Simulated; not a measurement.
# PtF6Zn, PBE: a self-consistent calculation at fixed positions

Program: an electronic-structure code (development build), plane waves with its own PAW datasets. The cell matches entry 1536605 of the Crystallography Open Database, at 1.017 times its volume per atom.

## Input

Lengths are in Å, energies in eV and positions fractional. Keys for the starting density, mixing and convergence are left out.

```yaml
crystal:
  lattice:
    - [2.504112, 4.337243, 0.0]
    - [-2.504112, 4.337243, 0.0]
    - [0.0, -2.891495, 4.632778]
  atoms:
    - { symbol: Pt, position: [0.0, 0.0, 0.0] }
    - { symbol: F, position: [0.234, 0.644, 0.745] }
    - { symbol: F, position: [0.867, 0.234, 0.745] }
    - { symbol: F, position: [0.644, 0.867, 0.745] }
    - { symbol: F, position: [0.766, 0.356, 0.255] }
    - { symbol: F, position: [0.133, 0.766, 0.255] }
    - { symbol: F, position: [0.356, 0.133, 0.255] }
    - { symbol: Zn, position: [0.5, 0.5, 0.5] }
kpoints:
  mp_grid: { grid: [4, 4, 4], shift: [0.0, 0.0, 0.0] }
magnetization:
  spin_polarized: false
scf:
  occupations: { method: fermi_dirac }
  lower_state_search: "off"
hamiltonian:
  pseudopotentials: { kind: paw }
  xc: pbe
basis:
  ecutwfc: 420
```

## Result

- Free energy: -20688.7902 eV per cell, -2586.0988 eV per atom (its zero depends on the PAW datasets)
- Energy extrapolated to zero smearing: -20688.7902 eV per cell
- Valence electrons: 72
- k-points at the start of the run: 14
- Spin: not polarised

Electrons near each atom are the smooth valence density's integral over a sphere (radii in Å: Pt 1.40, F 0.96, Zn 1.40). The spheres may overlap, only waves up to 11 Å⁻¹ are summed, and the values aren't ionic charges.

| Atom | Electrons |
|---|---|
| Pt 1 | 17.92 |
| F 2 | 6.77 |
| F 3 | 6.77 |
| F 4 | 6.77 |
| F 5 | 6.77 |
| F 6 | 6.77 |
| F 7 | 6.77 |
| Zn 8 | 11.86 |

Long-wave Fourier components of the smooth valence density, as its integral over the cell times exp(-iG·r), in electrons:

| h k l | d, Å | Re | Im |
|---|---|---|---|
| 0 0 1 | 4.633 | 2.86 | 0.00 |
| 0 1 0 | 4.140 | 5.54 | 0.00 |
| 1 1 -1 | 4.140 | 5.54 | 0.00 |
| 1 0 0 | 4.140 | 5.54 | 0.00 |
| 0 1 -1 | 3.679 | 27.6 | 0.00 |
| 1 1 0 | 3.679 | 27.6 | 0.00 |
| 1 0 -1 | 3.679 | 27.6 | 0.00 |
| 0 1 1 | 2.712 | 12.0 | 0.00 |
| 1 1 -2 | 2.712 | 12.0 | 0.00 |
| 1 0 1 | 2.712 | 12.0 | 0.00 |
| 1 2 -1 | 2.504 | 3.30 | 0.00 |
| 1 -1 0 | 2.504 | 3.30 | 0.00 |
| 2 1 -1 | 2.504 | 3.30 | 0.00 |
| 0 1 -2 | 2.340 | -0.81 | 0.00 |

This state isn't known to be the ground state.
